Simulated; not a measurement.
# SnLuPd2, a composed functional: a self-consistent calculation at fixed positions

Program: an electronic-structure code (development build), plane waves with its own PAW datasets. The cell is strained, with displaced atoms. It was generated, and needn't be a real material.

## Input

Lengths are in Å, energies in eV and positions fractional. Keys for the starting density, mixing and convergence are left out.

```yaml
crystal:
  lattice:
    - [0.035707, 3.28323, 3.467286]
    - [3.37532, -0.007444, 3.510437]
    - [3.404362, 3.355424, -0.036486]
  atoms:
    - { symbol: Sn, position: [0.477553, 0.454753, 0.52718] }
    - { symbol: Lu, position: [0.015986, 0.983712, 0.977849] }
    - { symbol: Pd, position: [0.254582, 0.267762, 0.252661] }
    - { symbol: Pd, position: [0.743224, 0.764803, 0.740793] }
kpoints:
  mp_grid: { grid: [3, 3, 3], shift: [0, 0, 0] }
magnetization:
  spin_polarized: false
scf:
  occupations: { method: fermi_dirac }
hamiltonian:
  pseudopotentials: { kind: paw }
  xc:
    exchange: pbe
    correlation: pbe
    exx: { coeff: 0.431, omega: 0.132 }
basis:
  ecutwfc: 420
```

## Result

The hybrid ran on the mesh above. Its free energy and density were then corrected to a 5×5×5 mesh, by adding the change that a PBE run showed between the two meshes.

- Free energy: -34722.1595 eV per cell, -8680.5399 eV per atom (its zero depends on the PAW datasets)
- Valence electrons: 75
- k-points at the start of the run: 14
- Spin: not polarised

Electrons near each atom are the smooth valence density's integral over a sphere (radii in Å: Sn 1.40, Lu 1.40, Pd 1.40). The spheres may overlap, only waves up to 11 Å⁻¹ are summed, and the values aren't ionic charges.

| Atom | Electrons |
|---|---|
| Sn 1 | 12.28 |
| Lu 2 | 22.79 |
| Pd 3 | 17.40 |
| Pd 4 | 17.40 |

Long-wave Fourier components of the smooth valence density, as its integral over the cell times exp(-iG·r), in electrons:

| h k l | d, Å | Re | Im |
|---|---|---|---|
| 0 0 1 | 3.977 | 8.52 | 4.41 |
| 0 1 0 | 3.930 | 9.64 | -0.74 |
| 1 1 1 | 3.922 | 12.0 | 0.11 |
| 1 0 0 | 3.865 | 8.57 | -3.33 |
| 1 1 0 | 3.506 | 0.96 | 6.39 |
| 0 1 1 | 3.372 | 1.17 | 7.51 |
| 1 0 1 | 3.322 | 1.71 | -0.26 |
| 0 1 -1 | 2.440 | 40.0 | -0.03 |
| 1 2 1 | 2.433 | 38.9 | 3.53 |
| 1 0 -1 | 2.428 | 39.9 | -1.78 |
| 1 1 2 | 2.389 | 39.2 | 3.57 |
| 2 1 1 | 2.384 | 39.2 | 1.78 |
| 1 -1 0 | 2.344 | 38.7 | -1.79 |
| 1 1 -1 | 2.113 | 8.37 | -4.94 |

This state isn't known to be the ground state.
